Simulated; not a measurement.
# Bi2F6NaMo, a composed functional: a self-consistent calculation at fixed positions

Program: an electronic-structure code (development build), plane waves with its own PAW datasets. The cell is a known structure type with other elements put in, at an estimated volume. It was generated, and needn't be a real material.

## Input

Lengths are in Å, energies in eV and positions fractional. Keys for the starting density, mixing and convergence are left out.

```yaml
crystal:
  lattice:
    - [0.0, 4.387553, 4.387553]
    - [4.387553, 0.0, 4.387553]
    - [4.387553, 4.387553, 0.0]
  atoms:
    - { symbol: Bi, position: [0.25, 0.25, 0.25] }
    - { symbol: Bi, position: [0.75, 0.75, 0.75] }
    - { symbol: F, position: [0.765, 0.235, 0.235] }
    - { symbol: F, position: [0.235, 0.765, 0.235] }
    - { symbol: F, position: [0.235, 0.765, 0.765] }
    - { symbol: F, position: [0.765, 0.235, 0.765] }
    - { symbol: F, position: [0.235, 0.235, 0.765] }
    - { symbol: F, position: [0.765, 0.765, 0.235] }
    - { symbol: Na, position: [0.5, 0.5, 0.5] }
    - { symbol: Mo, position: [0.0, 0.0, 0.0] }
kpoints:
  mp_grid: { grid: [2, 2, 2], shift: [0, 0, 0] }
magnetization:
  spin_polarized: false
scf:
  occupations: { method: fermi_dirac, width: 0.0334 }
hamiltonian:
  pseudopotentials: { kind: paw }
  xc:
    exchange: pbe
    correlation: pbe
    exx: { coeff: 0.417, omega: 0.224 }
basis:
  ecutwfc: 420
```

## Result

The hybrid ran on the mesh above. Its free energy and density were then corrected to a 4×4×4 mesh, by adding the change that a PBE run showed between the two meshes.

- Free energy: -36094.7928 eV per cell, -3609.4793 eV per atom (its zero depends on the PAW datasets)
- Valence electrons: 95
- k-points at the start of the run: 3
- Spin: not polarised

Electrons near each atom are the smooth valence density's integral over a sphere (radii in Å: Bi 1.40, F 0.96, Na 1.40, Mo 1.40). The spheres may overlap, only waves up to 11 Å⁻¹ are summed, and the values aren't ionic charges.

| Atom | Electrons |
|---|---|
| Bi 1 | 12.47 |
| Bi 2 | 12.47 |
| F 3 | 6.74 |
| F 4 | 6.74 |
| F 5 | 6.74 |
| F 6 | 6.74 |
| F 7 | 6.74 |
| F 8 | 6.74 |
| Na 9 | 8.35 |
| Mo 10 | 12.56 |

Long-wave Fourier components of the smooth valence density, as its integral over the cell times exp(-iG·r), in electrons:

| h k l | d, Å | Re | Im |
|---|---|---|---|
| 0 0 1 | 5.066 | 6.63 | 0.00 |
| 0 1 0 | 5.066 | 6.63 | 0.00 |
| 1 0 0 | 5.066 | 6.63 | 0.00 |
| 1 1 1 | 5.066 | 6.63 | 0.00 |
| 0 1 1 | 4.388 | 9.25 | 0.00 |
| 1 0 1 | 4.388 | 9.25 | 0.00 |
| 1 1 0 | 4.388 | 9.25 | 0.00 |
| 0 1 -1 | 3.103 | 19.8 | 0.00 |
| 1 0 -1 | 3.103 | 19.8 | 0.00 |
| 1 1 2 | 3.103 | 19.8 | 0.00 |
| 1 -1 0 | 3.103 | 19.8 | 0.00 |
| 1 2 1 | 3.103 | 19.8 | 0.00 |
| 2 1 1 | 3.103 | 19.8 | 0.00 |
| 0 1 2 | 2.646 | -0.65 | 0.00 |

This state isn't known to be the ground state.
